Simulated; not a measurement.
# Bi2O2I2, PBE with spin-orbit coupling: a self-consistent calculation at fixed positions

Program: an electronic-structure code (development build), plane waves with its own PAW datasets. The cell is a known structure type with other elements put in, at an estimated volume. It was generated, and needn't be a real material.

## Input

Lengths are in Å, energies in eV and positions fractional. Keys for the starting density, mixing and convergence are left out.

```yaml
crystal:
  lattice:
    - [4.165632, 0.0, 0.0]
    - [0.0, 4.165632, 0.0]
    - [0.0, 0.0, 8.618182]
  atoms:
    - { symbol: Bi, position: [0.0, 0.5, 0.153] }
    - { symbol: Bi, position: [0.5, 0.0, 0.847] }
    - { symbol: O, position: [0.0, 0.0, 0.0] }
    - { symbol: O, position: [0.5, 0.5, 0.0] }
    - { symbol: I, position: [0.0, 0.5, 0.65] }
    - { symbol: I, position: [0.5, 0.0, 0.35] }
kpoints:
  mp_grid: { grid: [4, 4, 2], shift: [0.0, 0.0, 0.5] }
magnetization:
  noncollinear: true
  spin_orbit: true
scf:
  occupations: { method: fermi_dirac, width: 0.0223 }
hamiltonian:
  pseudopotentials: { kind: paw_fr }
  xc: pbe
basis:
  ecutwfc: 420
```

## Result

- Free energy: -41043.1405 eV per cell, -6840.5234 eV per atom (its zero depends on the PAW datasets)
- Energy extrapolated to zero smearing: -41043.1405 eV per cell
- Valence electrons: 76
- k-points at the start of the run: 6
- Spin: spinor wavefunctions, with every site's spin moment under 0.01 μB

Electrons near each atom are the smooth valence density's integral over a sphere (radii in Å: Bi 1.40, O 0.95, I 1.40). The spheres may overlap, only waves up to 11 Å⁻¹ are summed, and the values aren't ionic charges.

| Atom | Electrons |
|---|---|
| Bi 1 | 12.53 |
| Bi 2 | 12.53 |
| O 3 | 5.52 |
| O 4 | 5.52 |
| I 5 | 15.09 |
| I 6 | 15.09 |

Long-wave Fourier components of the smooth valence density, as its integral over the cell times exp(-iG·r), in electrons:

| h k l | d, Å | Re | Im |
|---|---|---|---|
| 0 0 1 | 8.618 | 8.58 | 0.00 |
| 0 0 2 | 4.309 | -4.75 | 0.00 |
| 0 1 1 | 3.751 | 0.00 | -3.74 |
| 0 1 -1 | 3.751 | 0.00 | 3.74 |
| 1 0 1 | 3.751 | 0.00 | 3.74 |
| 1 0 -1 | 3.751 | 0.00 | -3.74 |
| 0 1 2 | 2.995 | 0.00 | 33.9 |
| 0 1 -2 | 2.995 | 0.00 | -33.9 |
| 1 0 2 | 2.995 | 0.00 | -33.9 |
| 1 0 -2 | 2.995 | 0.00 | 33.9 |
| 1 1 0 | 2.946 | -26.4 | 0.00 |
| 1 -1 0 | 2.946 | -26.4 | 0.00 |
| 0 0 3 | 2.873 | 12.6 | 0.00 |
| 1 1 1 | 2.787 | 11.4 | 0.00 |

This state isn't known to be the ground state.
